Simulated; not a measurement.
# H2, a composed functional: a self-consistent calculation at fixed positions

Program: an electronic-structure code (development build), plane waves with its own PAW datasets. The system is an isolated atom, molecule or cluster in a periodic box.

## Input

Lengths are in Å, energies in eV and positions fractional. Keys for the starting density, mixing and convergence are left out.

```yaml
crystal:
  lattice:
    - [11.209693, 0.0, 0.0]
    - [0.0, 9.709615, 0.0]
    - [0.0, 0.0, 12.155229]
  atoms:
    - { symbol: H, position: [0.475907, 0.755434, 0.772401] }
    - { symbol: H, position: [0.496892, 0.796194, 0.803221] }
kpoints:
  mp_grid: { grid: [1, 1, 1], shift: [0.0, 0.0, 0.0] }
magnetization:
  spin_polarized: false
scf:
  occupations: { method: fermi_dirac }
  lower_state_search: "off"
hamiltonian:
  pseudopotentials: { kind: paw }
  xc:
    exchange: { pbe: { weight: 1.0, kappa: 1.13, mu: 0.2314 } }
    correlation: { pbe: { weight: 1.0, beta: 0.0383 } }
basis:
  ecutwfc: 420
```

## Result

- Free energy: -31.8281 eV per cell, -15.9140 eV per atom (its zero depends on the PAW datasets)
- Energy extrapolated to zero smearing: -31.8281 eV per cell
- Valence electrons: 2
- k-points at the start of the run: 1
- Spin: not polarised

Electrons near each atom are the smooth valence density's integral over a sphere (radii in Å: H 0.66). The spheres may overlap, only waves up to 11 Å⁻¹ are summed, and the values aren't ionic charges.

| Atom | Electrons |
|---|---|
| H 1 | 0.96 |
| H 2 | 0.96 |

Long-wave Fourier components of the smooth valence density, as its integral over the cell times exp(-iG·r), in electrons:

| h k l | d, Å | Re | Im |
|---|---|---|---|
| 0 0 1 | 12.155 | 0.46 | 1.89 |
| 1 0 0 | 11.210 | -1.93 | -0.17 |
| 0 1 0 | 9.710 | 0.31 | 1.89 |
| 1 0 1 | 8.241 | -0.28 | -1.86 |
| 1 0 -1 | 8.241 | -0.60 | 1.79 |
| 0 1 1 | 7.586 | -1.70 | 0.72 |
| 0 1 -1 | 7.586 | 1.87 | 0.14 |
| 1 1 0 | 7.339 | -0.14 | -1.84 |
| 1 -1 0 | 7.339 | -0.46 | 1.81 |
| 1 1 1 | 6.283 | 1.69 | -0.55 |
| 1 1 -1 | 6.283 | -1.79 | -0.29 |
| 1 -1 1 | 6.283 | -1.82 | -0.02 |
| 1 -1 -1 | 6.283 | 1.60 | 0.84 |
| 0 0 2 | 6.078 | -1.59 | 0.82 |

This state isn't known to be the ground state.
